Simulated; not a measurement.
# Y2Ir4, a composed functional: a self-consistent calculation at fixed positions

Program: an electronic-structure code (development build), plane waves with its own PAW datasets. The cell is a known structure type with other elements put in, then strained and with its atoms displaced. It was generated, and needn't be a real material.

## Input

Lengths are in Å, energies in eV and positions fractional. Keys for the starting density, mixing and convergence are left out.

```yaml
crystal:
  lattice:
    - [0.013322, 3.8702, 3.872972]
    - [3.772596, 0.115452, 3.770842]
    - [3.814422, 3.809896, 0.073626]
  atoms:
    - { symbol: "Y", position: [0.986654, 0.01509, 0.017927] }
    - { symbol: "Y", position: [0.262006, 0.231763, 0.23962] }
    - { symbol: Ir, position: [0.633005, 0.649939, 0.608712] }
    - { symbol: Ir, position: [0.127732, 0.634196, 0.603673] }
    - { symbol: Ir, position: [0.597023, 0.615375, 0.156845] }
    - { symbol: Ir, position: [0.627334, 0.104773, 0.632975] }
kpoints:
  mp_grid: { grid: [4, 4, 4], shift: [0.5, 0.5, 0.5] }
magnetization:
  spin_polarized: false
scf:
  occupations: { method: fermi_dirac }
  lower_state_search: "off"
hamiltonian:
  pseudopotentials: { kind: paw }
  xc: { exchange: { rpbe: 0.47, b88: 0.53 }, correlation: pbe }
basis:
  ecutwfc: 420
```

## Result

- Free energy: -55572.7908 eV per cell, -9262.1318 eV per atom (its zero depends on the PAW datasets)
- Energy extrapolated to zero smearing: -55572.7244 eV per cell
- Valence electrons: 90
- k-points at the start of the run: 32
- Spin: not polarised

Electrons near each atom are the smooth valence density's integral over a sphere (radii in Å: Y 1.40, Ir 1.40). The spheres may overlap, only waves up to 11 Å⁻¹ are summed, and the values aren't ionic charges.

| Atom | Electrons |
|---|---|
| Y 1 | 8.99 |
| Y 2 | 8.99 |
| Ir 3 | 16.15 |
| Ir 4 | 16.18 |
| Ir 5 | 16.20 |
| Ir 6 | 16.21 |

Long-wave Fourier components of the smooth valence density, as its integral over the cell times exp(-iG·r), in electrons:

| h k l | d, Å | Re | Im |
|---|---|---|---|
| 1 1 1 | 4.447 | -9.54 | -14.6 |
| 1 0 0 | 4.427 | -12.7 | 10.4 |
| 0 0 1 | 4.333 | -14.2 | 6.71 |
| 0 1 0 | 4.270 | -7.51 | 12.8 |
| 0 1 1 | 3.787 | 0.98 | -2.69 |
| 1 1 0 | 3.782 | -0.11 | 0.15 |
| 1 0 1 | 3.779 | -1.27 | -0.16 |
| 2 1 1 | 2.738 | 9.12 | 3.31 |
| 1 1 2 | 2.695 | 8.78 | 2.98 |
| 1 0 -1 | 2.687 | 9.47 | -2.71 |
| 1 2 1 | 2.665 | 9.08 | 1.48 |
| 1 -1 0 | 2.655 | 8.68 | 2.76 |
| 0 1 -1 | 2.613 | 8.62 | -7.26 |
| 2 1 2 | 2.317 | 14.9 | -13.8 |

This state isn't known to be the ground state.
